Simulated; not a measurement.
# C2H2, PBE: a self-consistent calculation at fixed positions

Program: an electronic-structure code (development build), plane waves with its own PAW datasets. The system is an isolated atom, molecule or cluster in a periodic box.

## Input

Lengths are in Å, energies in eV and positions fractional. Keys for the starting density, mixing and convergence are left out.

```yaml
crystal:
  lattice:
    - [8.660059, 0.0, 0.0]
    - [0.0, 10.373564, 0.0]
    - [0.0, 0.0, 8.688973]
  atoms:
    - { symbol: C, position: [0.460157116, 0.550410094, 0.515838025], spin: 1.0 }
    - { symbol: C, position: [0.539842884, 0.448861998, 0.486412604], spin: 1.0 }
    - { symbol: H, position: [0.474826362, 0.636275092, 0.447485222] }
    - { symbol: H, position: [0.524719336, 0.363724908, 0.552514778] }
kpoints:
  mp_grid: { grid: [1, 1, 1], shift: [0.0, 0.0, 0.0] }
magnetization:
  spin_polarized: true
scf:
  occupations: { method: fermi_dirac }
hamiltonian:
  pseudopotentials: { kind: paw }
  xc: pbe
basis:
  ecutwfc: 420
```

## Result

- Free energy: -529.8913 eV per cell, -132.4728 eV per atom (its zero depends on the PAW datasets)
- Energy extrapolated to zero smearing: -529.8913 eV per cell
- Valence electrons: 10
- k-points at the start of the run: 1
- Spin: collinear, with every site's spin moment under 0.01 μB

Electrons near each atom are the smooth valence density's integral over a sphere (radii in Å: C 1.06, H 0.66). The spheres may overlap, only waves up to 11 Å⁻¹ are summed, and the values aren't ionic charges.

| Atom | Electrons |
|---|---|
| C 1 | 4.27 |
| C 2 | 4.29 |
| H 3 | 0.84 |
| H 4 | 0.86 |

Long-wave Fourier components of the smooth valence density, as its integral over the cell times exp(-iG·r), in electrons:

| h k l | d, Å | Re | Im |
|---|---|---|---|
| 0 1 0 | 10.374 | -8.58 | -0.02 |
| 0 0 1 | 8.689 | -9.20 | 0.06 |
| 1 0 0 | 8.660 | -9.04 | 0.00 |
| 0 1 1 | 6.661 | 8.05 | -0.03 |
| 0 1 -1 | 6.661 | 7.75 | 0.07 |
| 1 1 0 | 6.648 | 8.48 | 0.02 |
| 1 -1 0 | 6.648 | 7.03 | -0.01 |
| 1 0 1 | 6.134 | 8.39 | -0.05 |
| 1 0 -1 | 6.134 | 8.29 | 0.05 |
| 1 1 1 | 5.280 | -8.04 | 0.03 |
| 1 1 -1 | 5.280 | -7.62 | -0.07 |
| 1 -1 1 | 5.280 | -6.40 | 0.06 |
| 1 -1 -1 | 5.280 | -6.57 | -0.03 |
| 0 2 0 | 5.187 | 5.28 | 0.03 |

This state isn't known to be the ground state.
